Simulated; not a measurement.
# Se4Ni3, a composed functional: a self-consistent calculation at fixed positions

Program: an electronic-structure code (development build), plane waves with its own PAW datasets. The cell is a known structure type with other elements put in, then strained and with its atoms displaced. It was generated, and needn't be a real material.

## Input

Lengths are in Å, energies in eV and positions fractional. Keys for the starting density, mixing and convergence are left out.

```yaml
crystal:
  lattice:
    - [0.00191, 3.539887, 0.001773]
    - [5.971357, -1.76672, 0.003471]
    - [2.889698, -0.001123, -5.363487]
  atoms:
    - { symbol: Se, position: [0.130341, 0.241867, 0.55336] }
    - { symbol: Se, position: [0.878189, 0.774214, 0.45726] }
    - { symbol: Se, position: [0.621192, 0.253289, 0.02054] }
    - { symbol: Se, position: [0.379746, 0.736159, 0.977334] }
    - { symbol: Ni, position: [0.732838, 0.467737, 0.278876] }
    - { symbol: Ni, position: [0.256838, 0.524452, 0.70932] }
    - { symbol: Ni, position: [0.0074, 0.998554, 0.010419] }
kpoints:
  mp_grid: { grid: [5, 4, 4], shift: [0.0, 0.0, 0.0] }
magnetization:
  spin_polarized: false
scf:
  occupations: { method: fermi_dirac, width: 0.0381 }
  lower_state_search: "off"
hamiltonian:
  pseudopotentials: { kind: paw }
  xc: { exchange: { rpbe: 0.29, pbe: 0.71 }, correlation: pbesol }
basis:
  ecutwfc: 420
```

## Result

- Free energy: -39449.1206 eV per cell, -5635.5887 eV per atom (its zero depends on the PAW datasets)
- Energy extrapolated to zero smearing: -39449.1094 eV per cell
- Valence electrons: 118
- k-points at the start of the run: 42
- Spin: not polarised

Electrons near each atom are the smooth valence density's integral over a sphere (radii in Å: Se 1.40, Ni 1.38). The spheres may overlap, only waves up to 11 Å⁻¹ are summed, and the values aren't ionic charges.

| Atom | Electrons |
|---|---|
| Se 1 | 15.16 |
| Se 2 | 15.09 |
| Se 3 | 15.18 |
| Se 4 | 15.12 |
| Ni 5 | 17.82 |
| Ni 6 | 17.93 |
| Ni 7 | 17.98 |

Long-wave Fourier components of the smooth valence density, as its integral over the cell times exp(-iG·r), in electrons:

| h k l | d, Å | Re | Im |
|---|---|---|---|
| 0 0 1 | 5.366 | 10.2 | -0.27 |
| 0 1 0 | 5.260 | -14.4 | -0.82 |
| 0 1 1 | 5.177 | 17.7 | -1.49 |
| 1 0 0 | 3.357 | 11.5 | -1.13 |
| 1 -1 0 | 3.354 | 14.4 | 0.16 |
| 0 1 -1 | 3.094 | 17.6 | 1.09 |
| 1 -1 -1 | 3.061 | 16.9 | -0.86 |
| 1 0 1 | 3.060 | 16.9 | 0.91 |
| 0 1 2 | 3.044 | 22.5 | 1.86 |
| 0 2 1 | 2.986 | 17.6 | -4.73 |
| 0 0 2 | 2.683 | 25.4 | -4.28 |
| 1 0 -1 | 2.671 | -45.6 | 0.40 |
| 1 -1 1 | 2.667 | -45.0 | -2.04 |
| 0 2 0 | 2.630 | -2.48 | 2.05 |

This state isn't known to be the ground state.
